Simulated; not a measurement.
# CuO2Cr, PBE +U: a self-consistent calculation at fixed positions

Program: an electronic-structure code (development build), plane waves with its own PAW datasets. The cell is strained, with displaced atoms. It was generated, and needn't be a real material.

## Input

Lengths are in Å, energies in eV and positions fractional. Keys for the starting density, mixing and convergence are left out.

```yaml
crystal:
  lattice:
    - [2.906685, 0.009347, -0.004063]
    - [-1.445248, 2.600764, 0.006554]
    - [-0.013185, -1.726943, 5.771339]
  atoms:
    - { symbol: Cu, position: [0.937307, 0.960182, 0.992092], spin: 1, spin_axis: [-0.00219, -0.28667, 0.95803] }
    - { symbol: O, position: [0.100868, 0.180606, 0.306587] }
    - { symbol: O, position: [0.918522, 0.762787, 0.669798] }
    - { symbol: Cr, position: [0.52935, 0.013566, 0.526099], spin: -3, spin_axis: [-0.00219, -0.28667, 0.95803] }
kpoints:
  mp_grid: { grid: [7, 7, 3], shift: [0.5, 0.5, 0.0] }
magnetization:
  noncollinear: true
  spin_orbit: false
scf:
  occupations: { method: fermi_dirac }
hamiltonian:
  pseudopotentials: { kind: paw }
  xc: pbe
  hubbard:
    projectors: all-electron-ortho-atomic
    sites:
      - { species: Cr, l: d, u_eff: 5.74 }
      - { species: Cu, l: d, u_eff: 3.35 }
basis:
  ecutwfc: 420
```

## Result

- Free energy: -11134.2390 eV per cell, -2783.5597 eV per atom (its zero depends on the PAW datasets)
- Energy extrapolated to zero smearing: -11134.2390 eV per cell
- Valence electrons: 45
- k-points at the start of the run: 147
- Spin: spinor wavefunctions
- Total spin moment of the cell: about (0.0, 0.9, -2.9) μB

Electrons near each atom are the smooth valence density's integral over a sphere (radii in Å: Cu 1.40, O 0.95, Cr 1.40). The spheres may overlap, only waves up to 11 Å⁻¹ are summed, and the values aren't ionic charges. The spin moments are the program's own, under a smooth weight round each atom that overlaps its neighbours', so an atom can show some of a neighbour's spin and they needn't add up to the total.

| Atom | Electrons | Spin moment (x, y, z), μB |
|---|---|---|
| Cu 1 | 18.96 | 0.00, 0.00, 0.00 |
| O 2 | 5.70 | 0.00, 0.04, -0.15 |
| O 3 | 5.88 | 0.00, 0.14, -0.48 |
| Cr 4 | 14.11 | 0.01, 0.78, -2.62 |

Eigenvalues of the Hubbard occupation matrices (spin and orbital together):

- Cu 1 3d: 0.88 0.89 0.99 0.99 0.99 0.99 0.99 0.99 1.00 1.00
- Cr 4 3d: 0.07 0.07 0.07 0.21 0.22 0.34 0.35 0.99 0.99 0.99

Long-wave Fourier components of the smooth valence density, as its integral over the cell times exp(-iG·r), in electrons:

| h k l | d, Å | Re | Im |
|---|---|---|---|
| 0 0 1 | 5.774 | 0.80 | 2.44 |
| 0 0 2 | 2.887 | 17.2 | -2.30 |
| 0 1 -1 | 2.575 | 11.0 | 2.63 |
| 1 0 0 | 2.518 | 10.8 | 6.23 |
| 1 -1 0 | 2.506 | 10.6 | 1.30 |
| 0 1 0 | 2.497 | 22.9 | 2.97 |
| 1 0 -1 | 2.442 | 21.4 | 4.05 |
| 1 -1 1 | 2.427 | 22.7 | 0.09 |
| 0 1 -2 | 2.229 | 13.1 | 3.42 |
| 1 0 1 | 2.194 | 12.1 | 2.69 |
| 1 -1 -1 | 2.189 | 13.4 | 3.53 |
| 0 1 1 | 2.086 | -1.55 | 3.64 |
| 1 0 -2 | 2.052 | -1.43 | 3.66 |
| 1 -1 2 | 2.040 | -1.04 | 6.17 |

This state isn't known to be the ground state.
